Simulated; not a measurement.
# Sr2SbMnO6, r2SCAN: a self-consistent calculation at fixed positions

Program: an electronic-structure code (development build), plane waves with its own PAW datasets. The cell matches entry 2101591 of the Crystallography Open Database, at 0.975 times its volume per atom.

## Input

Lengths are in Å, energies in eV and positions fractional. Keys for the starting density, mixing and convergence are left out.

```yaml
crystal:
  lattice:
    - [0.0, 5.479545, 0.0]
    - [5.479545, 0.0, 0.0]
    - [2.739772, 2.739772, -3.985709]
  atoms:
    - { symbol: Sr, position: [0.258, 0.758, 0.484] }
    - { symbol: Sr, position: [0.758, 0.258, 0.484] }
    - { symbol: Sb, position: [0.001, 0.001, 0.998] }
    - { symbol: Mn, position: [0.496, 0.496, 0.008] }
    - { symbol: O, position: [0.767, 0.767, 0.466] }
    - { symbol: O, position: [0.232, 0.232, 0.536] }
    - { symbol: O, position: [0.263, 0.263, 0.956] }
    - { symbol: O, position: [0.263, 0.781, 0.956] }
    - { symbol: O, position: [0.781, 0.781, 0.956] }
    - { symbol: O, position: [0.781, 0.263, 0.956] }
kpoints:
  mp_grid: { grid: [4, 4, 5], shift: [0.5, 0.5, 0.5] }
magnetization:
  spin_polarized: false
scf:
  occupations: { method: cold, width: 0.0516 }
  lower_state_search: "off"
hamiltonian:
  pseudopotentials: { kind: paw }
  xc: r2scan
basis:
  ecutwfc: 500
```

## Result

- Free energy: -20929.7685 eV per cell, -2092.9769 eV per atom (its zero depends on the PAW datasets)
- Energy extrapolated to zero smearing: -20929.7675 eV per cell
- Valence electrons: 86
- k-points at the start of the run: 26
- Spin: not polarised

Electrons near each atom are the smooth valence density's integral over a sphere (radii in Å: Sr 1.40, Sb 1.40, Mn 1.40, O 0.95). The spheres may overlap, only waves up to 11 Å⁻¹ are summed, and the values aren't ionic charges.

| Atom | Electrons |
|---|---|
| Sr 1 | 8.04 |
| Sr 2 | 8.04 |
| Sb 3 | 15.11 |
| Mn 4 | 14.73 |
| O 5 | 5.82 |
| O 6 | 5.85 |
| O 7 | 5.84 |
| O 8 | 5.84 |
| O 9 | 5.84 |
| O 10 | 5.84 |

Long-wave Fourier components of the smooth valence density, as the integral over the cell of the density times exp(-iG·r), in electrons:

| h k l | d, Å | Re | Im |
|---|---|---|---|
| 0 1 0 | 4.516 | 1.28 | -0.56 |
| 1 0 0 | 4.516 | 1.28 | -0.56 |
| 0 1 1 | 4.516 | 1.28 | 0.56 |
| 1 0 1 | 4.516 | 1.28 | 0.56 |
| 0 0 1 | 3.986 | 19.9 | 4.07 |
| 1 -1 0 | 3.875 | 20.4 | 0.00 |
| 1 1 1 | 3.875 | 20.4 | 0.00 |
| 1 1 0 | 2.778 | 17.9 | -0.47 |
| 1 -1 1 | 2.778 | 17.9 | 0.47 |
| 1 -1 -1 | 2.778 | 17.9 | -0.47 |
| 1 1 2 | 2.778 | 17.9 | 0.47 |
| 0 2 1 | 2.740 | 17.6 | 0.00 |
| 2 0 1 | 2.740 | 17.6 | 0.00 |
| 0 1 2 | 2.391 | -3.27 | 1.18 |

This state isn't known to be the ground state. Spin polarisation was switched off, and a magnetic state may lie much lower.
